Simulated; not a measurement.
# CsC6O6, r2SCAN: a self-consistent calculation at fixed positions

Program: an electronic-structure code (development build), plane waves with its own PAW datasets. The system is an isolated atom, molecule or cluster in a periodic box.

## Input

Lengths are in Å, energies in eV and positions fractional. Keys for the starting density, mixing and convergence are left out.

```yaml
crystal:
  lattice:
    - [17.347288, 0.0, 0.0]
    - [0.0, 18.501918, 0.0]
    - [0.0, 0.0, 17.721549]
  atoms:
    - { symbol: Cs, position: [0.500249782, 0.501653268, 0.498940836] }
    - { symbol: C, position: [0.42605834, 0.345253546, 0.517269567] }
    - { symbol: O, position: [0.398633112, 0.290717425, 0.524390244] }
    - { symbol: C, position: [0.638803906, 0.452433888, 0.600889919] }
    - { symbol: O, position: [0.689932512, 0.433910286, 0.639488302] }
    - { symbol: C, position: [0.571332496, 0.653823098, 0.484903249] }
    - { symbol: O, position: [0.60088908, 0.709282575, 0.477524836] }
    - { symbol: C, position: [0.361017399, 0.547218347, 0.398368616] }
    - { symbol: O, position: [0.310067488, 0.565509739, 0.362163539] }
    - { symbol: C, position: [0.409557367, 0.552449127, 0.643651566] }
    - { symbol: O, position: [0.377956138, 0.571746705, 0.696480816] }
    - { symbol: C, position: [0.589269702, 0.446156808, 0.357366655] }
    - { symbol: O, position: [0.622241372, 0.427337352, 0.303519184] }
kpoints:
  mp_grid: { grid: [1, 1, 1], shift: [0.0, 0.0, 0.0] }
magnetization:
  spin_polarized: true
scf:
  occupations: { method: cold, width: 0.1249 }
hamiltonian:
  pseudopotentials: { kind: paw }
  xc: r2scan
basis:
  ecutwfc: 500
```

## Result

- Free energy: -10596.1073 eV per cell, -815.0852 eV per atom (its zero depends on the PAW datasets)
- Energy extrapolated to zero smearing: -10596.0909 eV per cell
- Valence electrons: 69
- k-points at the start of the run: 1
- Spin: collinear
- Total spin moment of the cell: about -1.0 μB

Electrons near each atom are the smooth valence density's integral over a sphere (radii in Å: Cs 1.40, C 1.06, O 0.95). The spheres may overlap, only waves up to 11 Å⁻¹ are summed, and the values aren't ionic charges. The spin moments are the program's own, from other spheres that don't overlap.

| Atom | Electrons | Spin moment, μB |
|---|---|---|
| Cs 1 | 6.73 | -0.01 |
| C 2 | 4.81 | -0.01 |
| O 3 | 6.03 | -0.01 |
| C 4 | 4.55 | -0.03 |
| O 5 | 5.94 | -0.02 |
| C 6 | 4.64 | -0.02 |
| O 7 | 5.97 | -0.02 |
| C 8 | 4.70 | -0.02 |
| O 9 | 5.99 | -0.02 |
| C 10 | 4.70 | -0.02 |
| O 11 | 5.99 | -0.01 |
| C 12 | 4.58 | -0.02 |
| O 13 | 5.95 | -0.02 |

Long-wave Fourier components of the smooth valence density, as its integral over the cell times exp(-iG·r), in electrons:

| h k l | d, Å | Re | Im |
|---|---|---|---|
| 0 1 0 | 18.502 | -52.6 | 0.00 |
| 0 0 1 | 17.721 | -50.9 | 0.10 |
| 1 0 0 | 17.347 | -49.8 | -0.01 |
| 0 1 1 | 12.798 | 36.9 | -0.11 |
| 0 1 -1 | 12.798 | 36.1 | -0.03 |
| 1 1 0 | 12.655 | 38.6 | -0.04 |
| 1 -1 0 | 12.655 | 35.5 | 0.07 |
| 1 0 1 | 12.397 | 38.5 | 0.00 |
| 1 0 -1 | 12.397 | 37.7 | 0.09 |
| 1 1 1 | 10.299 | -21.8 | 0.00 |
| 1 1 -1 | 10.299 | -25.2 | 0.13 |
| 1 -1 1 | 10.299 | -30.3 | -0.07 |
| 1 -1 -1 | 10.299 | -29.4 | -0.20 |
| 0 2 0 | 9.251 | 22.1 | -0.02 |

This state isn't known to be the ground state.
